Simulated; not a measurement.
# As2Fe2Li2, r2SCAN: a self-consistent calculation at fixed positions

Program: an electronic-structure code (development build), plane waves with its own PAW datasets. The cell is strained, with displaced atoms. It was generated, and needn't be a real material.

## Input

Lengths are in Å, energies in eV and positions fractional. Keys for the starting density, mixing and convergence are left out.

```yaml
crystal:
  lattice:
    - [3.711637, 0.015087, -0.015791]
    - [0.015087, 3.740054, -0.009516]
    - [-0.026467, -0.015949, 6.200581]
  atoms:
    - { symbol: As, position: [0.254039, 0.2722, 0.236635] }
    - { symbol: As, position: [0.761352, 0.726549, 0.764694] }
    - { symbol: Fe, position: [0.732997, 0.254718, 0.995541] }
    - { symbol: Fe, position: [0.298772, 0.724682, 0.996079] }
    - { symbol: Li, position: [0.260093, 0.247261, 0.648989] }
    - { symbol: Li, position: [0.751657, 0.758633, 0.330483] }
kpoints:
  mp_grid: { grid: [5, 5, 3], shift: [0.0, 0.5, 0.5] }
magnetization:
  spin_polarized: true
scf:
  occupations: { method: cold, width: 0.0146 }
hamiltonian:
  pseudopotentials: { kind: paw }
  xc: r2scan
basis:
  ecutwfc: 500
```

## Result

- Free energy: -19113.2877 eV per cell, -3185.5479 eV per atom (its zero depends on the PAW datasets)
- Energy extrapolated to zero smearing: -19113.2877 eV per cell
- Valence electrons: 68
- k-points at the start of the run: 38
- Spin: collinear
- Total spin moment of the cell: about 5.0 μB

Electrons near each atom are the smooth valence density's integral over a sphere (radii in Å: As 1.40, Fe 1.40, Li 1.40). The spheres may overlap, only waves up to 11 Å⁻¹ are summed, and the values aren't ionic charges. The spin moments are the program's own, from other spheres that don't overlap.

| Atom | Electrons | Spin moment, μB |
|---|---|---|
| As 1 | 14.48 | -0.04 |
| As 2 | 14.53 | -0.04 |
| Fe 3 | 16.06 | 2.47 |
| Fe 4 | 16.11 | 2.40 |
| Li 5 | 2.84 | 0.00 |
| Li 6 | 2.86 | 0.00 |

Long-wave Fourier components of the smooth valence density, as its integral over the cell times exp(-iG·r), in electrons:

| h k l | d, Å | Re | Im |
|---|---|---|---|
| 0 0 1 | 6.200 | 28.9 | 0.58 |
| 0 1 0 | 3.740 | -5.56 | -0.17 |
| 1 0 0 | 3.711 | -4.82 | 0.49 |
| 0 1 -1 | 3.210 | 14.9 | 0.37 |
| 1 0 -1 | 3.196 | 12.9 | 0.01 |
| 0 1 1 | 3.195 | -20.0 | -0.05 |
| 1 0 1 | 3.173 | -22.4 | 1.55 |
| 0 0 2 | 3.100 | 1.39 | 1.20 |
| 1 1 0 | 2.645 | -0.79 | 0.27 |
| 1 -1 0 | 2.624 | 1.74 | 2.29 |
| 1 1 -1 | 2.442 | 17.9 | -1.28 |
| 1 1 1 | 2.425 | 22.1 | -0.19 |
| 1 -1 -1 | 2.418 | -21.9 | 3.83 |
| 1 -1 1 | 2.414 | -16.0 | 2.30 |

This state isn't known to be the ground state.
